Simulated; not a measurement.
# Zn2Cs3F7, r2SCAN: a self-consistent calculation at fixed positions

Program: an electronic-structure code (development build), plane waves with its own PAW datasets. The cell is a known structure type with other elements put in, then strained and with its atoms displaced. It was generated, and needn't be a real material.

## Input

Lengths are in Å, energies in eV and positions fractional. Keys for the starting density, mixing and convergence are left out.

```yaml
crystal:
  lattice:
    - [0.012687, 4.231248, -0.110105]
    - [4.381139, 0.012687, -0.137178]
    - [2.555135, 2.409493, -11.356266]
  atoms:
    - { symbol: Zn, position: [0.091543, 0.100506, 0.811195] }
    - { symbol: Zn, position: [0.919046, 0.900737, 0.186863] }
    - { symbol: Cs, position: [0.494795, 0.474649, 0.008031] }
    - { symbol: F, position: [0.013271, 0.989422, 0.998999] }
    - { symbol: F, position: [0.190588, 0.184747, 0.626963] }
    - { symbol: F, position: [0.807412, 0.812686, 0.375782] }
    - { symbol: Cs, position: [0.32024, 0.320258, 0.370943] }
    - { symbol: Cs, position: [0.680761, 0.689026, 0.62374] }
    - { symbol: F, position: [0.608868, 0.097472, 0.8051] }
    - { symbol: F, position: [0.096588, 0.589719, 0.808894] }
    - { symbol: F, position: [0.405333, 0.907536, 0.190538] }
    - { symbol: F, position: [0.904323, 0.412779, 0.182886] }
kpoints:
  mp_grid: { grid: [5, 4, 2], shift: [0.0, 0.0, 0.5] }
magnetization:
  spin_polarized: false
scf:
  occupations: { method: fermi_dirac }
  lower_state_search: "off"
hamiltonian:
  pseudopotentials: { kind: paw }
  xc: r2scan
basis:
  ecutwfc: 500
```

## Result

- Free energy: -29390.2228 eV per cell, -2449.1852 eV per atom (its zero depends on the PAW datasets)
- Energy extrapolated to zero smearing: -29390.2228 eV per cell
- Valence electrons: 100
- k-points at the start of the run: 20
- Spin: not polarised

Electrons near each atom are the smooth valence density's integral over a sphere (radii in Å: Zn 1.40, Cs 1.40, F 0.96). The spheres may overlap, only waves up to 11 Å⁻¹ are summed, and the values aren't ionic charges.

| Atom | Electrons |
|---|---|
| Zn 1 | 11.12 |
| Zn 2 | 11.08 |
| Cs 3 | 6.74 |
| F 4 | 6.73 |
| F 5 | 6.72 |
| F 6 | 6.71 |
| Cs 7 | 6.72 |
| Cs 8 | 6.73 |
| F 9 | 6.73 |
| F 10 | 6.72 |
| F 11 | 6.73 |
| F 12 | 6.72 |

Long-wave Fourier components of the smooth valence density, as its integral over the cell times exp(-iG·r), in electrons:

| h k l | d, Å | Re | Im |
|---|---|---|---|
| 0 0 1 | 11.205 | 12.9 | -0.18 |
| 0 0 2 | 5.602 | -21.5 | -1.50 |
| 0 1 1 | 4.345 | 18.7 | -0.23 |
| 0 1 0 | 4.244 | 17.5 | -0.36 |
| 1 0 1 | 4.193 | 18.4 | -0.30 |
| 1 0 0 | 4.115 | 18.3 | -0.76 |
| 0 1 2 | 3.883 | -4.86 | 0.43 |
| 1 0 2 | 3.763 | -5.90 | 0.19 |
| 0 0 3 | 3.735 | -13.4 | -2.06 |
| 0 1 -1 | 3.675 | -6.75 | -1.01 |
| 1 0 -1 | 3.600 | -3.35 | -1.22 |
| 0 1 3 | 3.234 | -10.4 | 0.40 |
| 1 0 3 | 3.157 | -10.1 | -1.08 |
| 1 1 1 | 3.045 | 20.5 | 0.16 |

This state isn't known to be the ground state.
